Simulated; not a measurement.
# Ir2B2Sr, r2SCAN with spin-orbit coupling: a self-consistent calculation at fixed positions

Program: an electronic-structure code (development build), plane waves with its own PAW datasets. The cell is a known structure type with other elements put in, then strained and with its atoms displaced. It was generated, and needn't be a real material.

## Input

Lengths are in Å, energies in eV and positions fractional. Keys for the starting density, mixing and convergence are left out.

```yaml
crystal:
  lattice:
    - [0.036684, 3.912437, 0.047052]
    - [3.748296, 0.036684, -0.084259]
    - [2.014618, 1.906362, -5.340473]
  atoms:
    - { symbol: Ir, position: [0.80542, 0.243787, 0.476175] }
    - { symbol: Ir, position: [0.23389, 0.736595, 0.508675] }
    - { symbol: B, position: [0.447424, 0.408729, 0.24793] }
    - { symbol: B, position: [0.646006, 0.608089, 0.740638] }
    - { symbol: Sr, position: [0.008804, 0.039637, 0.001264] }
kpoints:
  mp_grid: { grid: [5, 5, 4], shift: [0.0, 0.0, 0.5] }
magnetization:
  noncollinear: true
  spin_orbit: true
scf:
  occupations: { method: gaussian, width: 0.0534 }
hamiltonian:
  pseudopotentials: { kind: paw_fr }
  xc: r2scan
basis:
  ecutwfc: 500
```

## Result

- Free energy: -27712.3995 eV per cell, -5542.4799 eV per atom (its zero depends on the PAW datasets)
- Energy extrapolated to zero smearing: -27712.3981 eV per cell
- Valence electrons: 50
- k-points at the start of the run: 50
- Spin: spinor wavefunctions, with every site's spin moment under 0.01 μB

Electrons near each atom are the smooth valence density's integral over a sphere (radii in Å: Ir 1.40, B 1.15, Sr 1.40). The spheres may overlap, only waves up to 11 Å⁻¹ are summed, and the values aren't ionic charges.

| Atom | Electrons |
|---|---|
| Ir 1 | 16.20 |
| Ir 2 | 16.18 |
| B 3 | 2.66 |
| B 4 | 2.63 |
| Sr 5 | 8.16 |

Long-wave Fourier components of the smooth valence density, as its integral over the cell times exp(-iG·r), in electrons:

| h k l | d, Å | Re | Im |
|---|---|---|---|
| 0 0 1 | 5.316 | -20.8 | -1.41 |
| 1 0 0 | 3.701 | 8.28 | -0.14 |
| 1 0 1 | 3.641 | 0.96 | 0.36 |
| 0 1 1 | 3.584 | 1.65 | -1.62 |
| 0 1 0 | 3.483 | 2.08 | -1.26 |
| 1 1 1 | 2.732 | -11.9 | -1.73 |
| 1 -1 0 | 2.678 | -10.9 | 3.41 |
| 1 0 -1 | 2.660 | -0.42 | 0.36 |
| 0 0 2 | 2.658 | 18.6 | 1.41 |
| 0 1 2 | 2.635 | 8.55 | -0.49 |
| 1 0 2 | 2.594 | 5.74 | -0.64 |
| 0 1 -1 | 2.517 | 6.63 | -0.92 |
| 1 1 2 | 2.446 | 18.4 | -0.36 |
| 1 -1 -1 | 2.442 | 17.9 | -2.73 |

This state isn't known to be the ground state.
